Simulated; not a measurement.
# F4Se2Yb3, PBE +U: a self-consistent calculation at fixed positions

Program: an electronic-structure code (development build), plane waves with its own PAW datasets. The cell is a known structure type with other elements put in, at an estimated volume. It was generated, and needn't be a real material.

## Input

Lengths are in Å, energies in eV and positions fractional. Keys for the starting density, mixing and convergence are left out.

```yaml
crystal:
  lattice:
    - [0.0, 3.885524, 0.0]
    - [3.885524, 0.0, 0.0]
    - [1.942762, 1.942762, -9.51756943]
  atoms:
    - { symbol: F, position: [0.9201, 0.4201, 0.1598] }
    - { symbol: F, position: [0.4201, 0.9201, 0.1598] }
    - { symbol: F, position: [0.0799, 0.5799, 0.8402] }
    - { symbol: F, position: [0.5799, 0.0799, 0.8402] }
    - { symbol: Se, position: [0.1913, 0.1913, 0.6174] }
    - { symbol: Se, position: [0.8087, 0.8087, 0.3826] }
    - { symbol: Yb, position: [0.0, 0.0, 0.0], spin: 1.0 }
    - { symbol: Yb, position: [0.34054, 0.34054, 0.31892], spin: 1.0 }
    - { symbol: Yb, position: [0.65946, 0.65946, 0.68108], spin: 1.0 }
kpoints:
  mp_grid: { grid: [5, 5, 2], shift: [0.5, 0.5, 0.5] }
magnetization:
  spin_polarized: true
scf:
  occupations: { method: fermi_dirac }
hamiltonian:
  pseudopotentials: { kind: paw }
  xc: pbe
  hubbard:
    projectors: all-electron-ortho-atomic
    sites: [{ species: Yb, l: f, u_eff: 6.92 }]
basis:
  ecutwfc: 420
```

## Result

- Free energy: -55568.3120 eV per cell, -6174.2569 eV per atom (its zero depends on the PAW datasets)
- Energy extrapolated to zero smearing: -55568.2370 eV per cell
- Valence electrons: 132
- k-points at the start of the run: 25 (the crystal's symmetry wasn't imposed)
- Spin: collinear
- Total spin moment of the cell: about 1.7 μB

Electrons near each atom are the smooth valence density's integral over a sphere (radii in Å: F 0.96, Se 1.40, Yb 1.40). The spheres may overlap, only waves up to 11 Å⁻¹ are summed, and the values aren't ionic charges. The spin moments are the program's own, from other spheres that don't overlap.

| Atom | Electrons | Spin moment, μB |
|---|---|---|
| F 1 | 6.73 | 0.00 |
| F 2 | 6.72 | 0.00 |
| F 3 | 6.73 | 0.00 |
| F 4 | 6.72 | 0.00 |
| Se 5 | 15.27 | 0.03 |
| Se 6 | 15.27 | 0.03 |
| Yb 7 | 22.09 | 0.00 |
| Yb 8 | 21.90 | 0.79 |
| Yb 9 | 21.90 | 0.79 |

Long-wave Fourier components of the smooth valence density, as its integral over the cell times exp(-iG·r), in electrons:

| h k l | d, Å | Re | Im |
|---|---|---|---|
| 0 0 1 | 9.518 | -4.38 | 0.00 |
| 0 0 2 | 4.759 | -14.0 | 0.00 |
| 0 1 0 | 3.807 | 7.94 | 0.00 |
| 0 1 1 | 3.807 | 7.94 | 0.00 |
| 1 0 0 | 3.807 | 7.94 | 0.00 |
| 1 0 1 | 3.807 | 7.94 | 0.00 |
| 0 1 -1 | 3.314 | 30.8 | -0.01 |
| 1 0 -1 | 3.314 | 30.8 | 0.00 |
| 0 1 2 | 3.314 | 30.8 | -0.01 |
| 1 0 2 | 3.314 | 30.8 | 0.00 |
| 0 0 3 | 3.172 | 40.7 | 0.00 |
| 1 1 1 | 2.748 | 46.2 | -0.01 |
| 1 -1 0 | 2.748 | 46.2 | 0.01 |
| 0 1 3 | 2.719 | 26.3 | 0.00 |

This state isn't known to be the ground state.
